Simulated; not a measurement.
# SiPb, a composed functional: a self-consistent calculation at fixed positions

Program: an electronic-structure code (development build), plane waves with its own PAW datasets. The cell is a known structure type with other elements put in, then strained and with its atoms displaced. It was generated, and needn't be a real material.

## Input

Lengths are in Å, energies in eV and positions fractional. Keys for the starting density, mixing and convergence are left out.

```yaml
crystal:
  lattice:
    - [-0.005971, 2.665909, 2.6259]
    - [2.652495, -0.030625, 2.650554]
    - [2.630758, 2.668826, -0.008888]
  atoms:
    - { symbol: Si, position: [0.010967, 0.980716, 0.010327] }
    - { symbol: Pb, position: [0.238633, 0.230852, 0.251874] }
kpoints:
  mp_grid: { grid: [6, 6, 6], shift: [0.0, 0.5, 0.5] }
magnetization:
  spin_polarized: false
scf:
  occupations: { method: fermi_dirac }
  lower_state_search: "off"
hamiltonian:
  pseudopotentials: { kind: paw }
  xc: { exchange: b88, correlation: pbe }
basis:
  ecutwfc: 420
```

## Result

- Free energy: -12584.4895 eV per cell, -6292.2447 eV per atom (its zero depends on the PAW datasets)
- Energy extrapolated to zero smearing: -12584.4866 eV per cell
- Valence electrons: 18
- k-points at the start of the run: 108
- Spin: not polarised

Electrons near each atom are the smooth valence density's integral over a sphere (radii in Å: Si 1.40, Pb 1.40). The spheres may overlap, only waves up to 11 Å⁻¹ are summed, and the values aren't ionic charges.

| Atom | Electrons |
|---|---|
| Si 1 | 4.38 |
| Pb 2 | 12.92 |

Long-wave Fourier components of the smooth valence density, as its integral over the cell times exp(-iG·r), in electrons:

| h k l | d, Å | Re | Im |
|---|---|---|---|
| 0 1 0 | 3.097 | 2.19 | -7.59 |
| 0 0 1 | 3.063 | 1.13 | -7.78 |
| 1 0 0 | 3.059 | 1.76 | -7.75 |
| 1 1 1 | 3.050 | -0.15 | 7.54 |
| 1 0 1 | 2.682 | -5.81 | -0.50 |
| 0 1 1 | 2.644 | -5.70 | -0.67 |
| 1 1 0 | 2.643 | -5.62 | -1.20 |
| 0 1 -1 | 1.894 | 3.72 | 0.49 |
| 1 -1 0 | 1.893 | 3.76 | -0.17 |
| 1 2 1 | 1.875 | 3.47 | 1.10 |
| 1 1 2 | 1.873 | 3.59 | 0.63 |
| 2 1 1 | 1.871 | 3.51 | 0.94 |
| 1 0 -1 | 1.864 | 3.61 | 0.31 |
| 1 -1 1 | 1.624 | -0.34 | -2.62 |

This state isn't known to be the ground state.
